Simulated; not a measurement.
# Si2Sr2Zn2, LDA: a self-consistent calculation at fixed positions

Program: an electronic-structure code (development build), plane waves with its own PAW datasets. The cell is a known structure type with other elements put in, at an estimated volume. It was generated, and needn't be a real material.

## Input

Lengths are in Å, energies in eV and positions fractional. Keys for the starting density, mixing and convergence are left out.

```yaml
crystal:
  lattice:
    - [4.351809, 0.0, 0.0]
    - [-2.175905, 3.768782, 0.0]
    - [0.0, 0.0, 9.42713]
  atoms:
    - { symbol: Si, position: [0.3333, 0.6667, 0.25] }
    - { symbol: Si, position: [0.6666, 0.3333, 0.75] }
    - { symbol: Sr, position: [0.0, 0.0, 0.0] }
    - { symbol: Sr, position: [0.0, 0.0, 0.5] }
    - { symbol: Zn, position: [0.3333, 0.6667, 0.75] }
    - { symbol: Zn, position: [0.6666, 0.3333, 0.25] }
kpoints:
  mp_grid: { grid: [5, 5, 2], shift: [0.0, 0.0, 0.5] }
magnetization:
  spin_polarized: false
scf:
  occupations: { method: gaussian, width: 0.0147 }
  lower_state_search: "off"
hamiltonian:
  pseudopotentials: { kind: paw }
  xc: lda
basis:
  ecutwfc: 420
```

## Result

- Free energy: -14600.7918 eV per cell, -2433.4653 eV per atom (its zero depends on the PAW datasets)
- Energy extrapolated to zero smearing: -14600.7909 eV per cell
- Valence electrons: 52
- k-points at the start of the run: 9
- Spin: not polarised

Electrons near each atom are the smooth valence density's integral over a sphere (radii in Å: Si 1.40, Sr 1.40, Zn 1.40). The spheres may overlap, only waves up to 11 Å⁻¹ are summed, and the values aren't ionic charges.

| Atom | Electrons |
|---|---|
| Si 1 | 3.20 |
| Si 2 | 3.20 |
| Sr 3 | 7.96 |
| Sr 4 | 7.96 |
| Zn 5 | 11.33 |
| Zn 6 | 11.33 |

Long-wave Fourier components of the smooth valence density, as the integral over the cell of the density times exp(-iG·r), in electrons:

| h k l | d, Å | Re | Im |
|---|---|---|---|
| 0 0 2 | 4.714 | -11.7 | 0.00 |
| 0 1 0 | 3.769 | 0.34 | 0.00 |
| 1 0 0 | 3.769 | 0.34 | 0.00 |
| 1 -1 0 | 3.769 | 0.34 | 0.00 |
| 0 1 1 | 3.499 | -13.0 | 0.00 |
| 0 1 -1 | 3.499 | 13.0 | 0.00 |
| 1 0 1 | 3.499 | 13.0 | 0.00 |
| 1 0 -1 | 3.499 | -13.0 | 0.00 |
| 1 -1 1 | 3.499 | -13.0 | 0.00 |
| 1 -1 -1 | 3.499 | 13.0 | 0.00 |
| 0 1 2 | 2.944 | 18.4 | 0.00 |
| 0 1 -2 | 2.944 | 18.4 | 0.00 |
| 1 0 2 | 2.944 | 18.4 | 0.00 |
| 1 0 -2 | 2.944 | 18.4 | 0.00 |

This state isn't known to be the ground state.
